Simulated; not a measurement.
# F6H6Y2, PBE: a self-consistent calculation at fixed positions

Program: an electronic-structure code (development build), plane waves with its own PAW datasets. The cell is a known structure type with other elements put in, at an estimated volume. It was generated, and needn't be a real material.

## Input

Lengths are in Å, energies in eV and positions fractional. Keys for the starting density, mixing and convergence are left out.

```yaml
crystal:
  lattice:
    - [6.494772, 0.0, 0.0]
    - [-3.247386, 5.624642, 0.0]
    - [0.0, 0.0, 3.676325]
  atoms:
    - { symbol: F, position: [0.3958, 0.3116, 0.25] }
    - { symbol: F, position: [0.0842, 0.3958, 0.75] }
    - { symbol: F, position: [0.6884, 0.0842, 0.25] }
    - { symbol: F, position: [0.6042, 0.6884, 0.75] }
    - { symbol: F, position: [0.9158, 0.6042, 0.25] }
    - { symbol: F, position: [0.3116, 0.9158, 0.75] }
    - { symbol: H, position: [0.258456, 0.143656, 0.25] }
    - { symbol: H, position: [0.1148, 0.258456, 0.75] }
    - { symbol: H, position: [0.856344, 0.1148, 0.25] }
    - { symbol: H, position: [0.741544, 0.856344, 0.75] }
    - { symbol: H, position: [0.8852, 0.741544, 0.25] }
    - { symbol: H, position: [0.143656, 0.8852, 0.75] }
    - { symbol: "Y", position: [0.33333, 0.66667, 0.25] }
    - { symbol: "Y", position: [0.66666, 0.33333, 0.75] }
kpoints:
  mp_grid: { grid: [3, 3, 5], shift: [0.0, 0.0, 0.0] }
magnetization:
  spin_polarized: false
scf:
  occupations: { method: fermi_dirac }
  lower_state_search: "off"
hamiltonian:
  pseudopotentials: { kind: paw }
  xc: pbe
basis:
  ecutwfc: 420
```

## Result

- Free energy: -12637.3876 eV per cell, -902.6705 eV per atom (its zero depends on the PAW datasets)
- Energy extrapolated to zero smearing: -12637.2856 eV per cell
- Valence electrons: 70
- k-points at the start of the run: 9
- Spin: not polarised

Electrons near each atom are the smooth valence density's integral over a sphere (radii in Å: F 0.96, H 0.66, Y 1.40). The spheres may overlap, only waves up to 11 Å⁻¹ are summed, and the values aren't ionic charges.

| Atom | Electrons |
|---|---|
| F 1 | 6.83 |
| F 2 | 6.83 |
| F 3 | 6.83 |
| F 4 | 6.83 |
| F 5 | 6.83 |
| F 6 | 6.83 |
| H 7 | 0.92 |
| H 8 | 0.92 |
| H 9 | 0.92 |
| H 10 | 0.92 |
| H 11 | 0.92 |
| H 12 | 0.92 |
| Y 13 | 8.92 |
| Y 14 | 8.92 |

Long-wave Fourier components of the smooth valence density, as its integral over the cell times exp(-iG·r), in electrons:

| h k l | d, Å | Re | Im |
|---|---|---|---|
| 0 1 0 | 5.625 | -10.1 | 0.00 |
| 1 0 0 | 5.625 | -10.1 | 0.00 |
| 1 -1 0 | 5.625 | -10.1 | 0.00 |
| 1 1 0 | 3.247 | -1.34 | 0.00 |
| 1 -2 0 | 3.247 | -1.34 | 0.00 |
| 2 -1 0 | 3.247 | -1.34 | 0.00 |
| 0 1 1 | 3.077 | -0.07 | 0.00 |
| 0 1 -1 | 3.077 | 0.07 | 0.00 |
| 1 0 1 | 3.077 | 0.07 | 0.00 |
| 1 0 -1 | 3.077 | -0.07 | 0.00 |
| 1 -1 1 | 3.077 | -0.07 | 0.00 |
| 1 -1 -1 | 3.077 | 0.07 | 0.00 |
| 0 2 0 | 2.812 | -5.56 | 0.00 |
| 2 0 0 | 2.812 | -5.56 | 0.00 |

This state isn't known to be the ground state.
